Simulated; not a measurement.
# CH4, CAM-B3LYP: a self-consistent calculation at fixed positions

Program: an electronic-structure code (development build), plane waves with its own PAW datasets. The system is an isolated atom, molecule or cluster in a periodic box.

## Input

Lengths are in Å, energies in eV and positions fractional. Keys for the starting density, mixing and convergence are left out.

```yaml
crystal:
  lattice:
    - [10.678957, 0.0, 0.0]
    - [0.0, 9.639454, 0.0]
    - [0.0, 0.0, 10.066635]
  atoms:
    - { symbol: C, position: [0.500838784, 0.50292612, 0.494619193], spin: 1.0 }
    - { symbol: H, position: [0.415177208, 0.432735997, 0.484130398] }
    - { symbol: H, position: [0.584822792, 0.435618542, 0.489074939] }
    - { symbol: H, position: [0.504964586, 0.567264003, 0.414357947] }
    - { symbol: H, position: [0.492049731, 0.553720989, 0.585642053] }
kpoints:
  mp_grid: { grid: [1, 1, 1], shift: [0, 0, 0] }
magnetization:
  spin_polarized: true
scf:
  occupations: { method: fermi_dirac }
hamiltonian:
  pseudopotentials: { kind: paw }
  xc: cam_b3lyp
basis:
  ecutwfc: 420
total_charge: 1
```

## Result

- Free energy: -304.8668 eV per cell, -60.9734 eV per atom (its zero depends on the PAW datasets)
- Energy extrapolated to zero smearing: -304.8668 eV per cell
- Valence electrons: 7
- k-points at the start of the run: 1
- Spin: collinear
- Total spin moment of the cell: about 1.0 μB

Electrons near each atom are the smooth valence density's integral over a sphere (radii in Å: C 1.06, H 0.66). The spheres may overlap, only waves up to 11 Å⁻¹ are summed, and the values aren't ionic charges. The spin moments are the program's own, from other spheres that don't overlap.

| Atom | Electrons | Spin moment, μB |
|---|---|---|
| C 1 | 4.45 | 0.09 |
| H 2 | 0.60 | 0.22 |
| H 3 | 0.75 | 0.08 |
| H 4 | 0.95 | 0.00 |
| H 5 | 0.89 | 0.02 |

Long-wave Fourier components of the smooth valence density, as its integral over the cell times exp(-iG·r), in electrons:

| h k l | d, Å | Re | Im |
|---|---|---|---|
| 1 0 0 | 10.679 | -6.61 | 0.06 |
| 0 0 1 | 10.067 | -6.50 | -0.25 |
| 0 1 0 | 9.639 | -6.48 | 0.10 |
| 1 0 1 | 7.325 | 6.18 | 0.17 |
| 1 0 -1 | 7.325 | 6.09 | -0.29 |
| 1 1 0 | 7.155 | 6.16 | -0.21 |
| 1 -1 0 | 7.155 | 6.08 | 0.11 |
| 0 1 1 | 6.962 | 6.03 | 0.18 |
| 0 1 -1 | 6.962 | 6.02 | -0.26 |
| 1 1 1 | 5.832 | -5.77 | -0.05 |
| 1 1 -1 | 5.832 | -5.67 | 0.34 |
| 1 -1 1 | 5.832 | -5.68 | -0.25 |
| 1 -1 -1 | 5.832 | -5.62 | 0.18 |
| 2 0 0 | 5.340 | 5.56 | -0.09 |

This state isn't known to be the ground state.
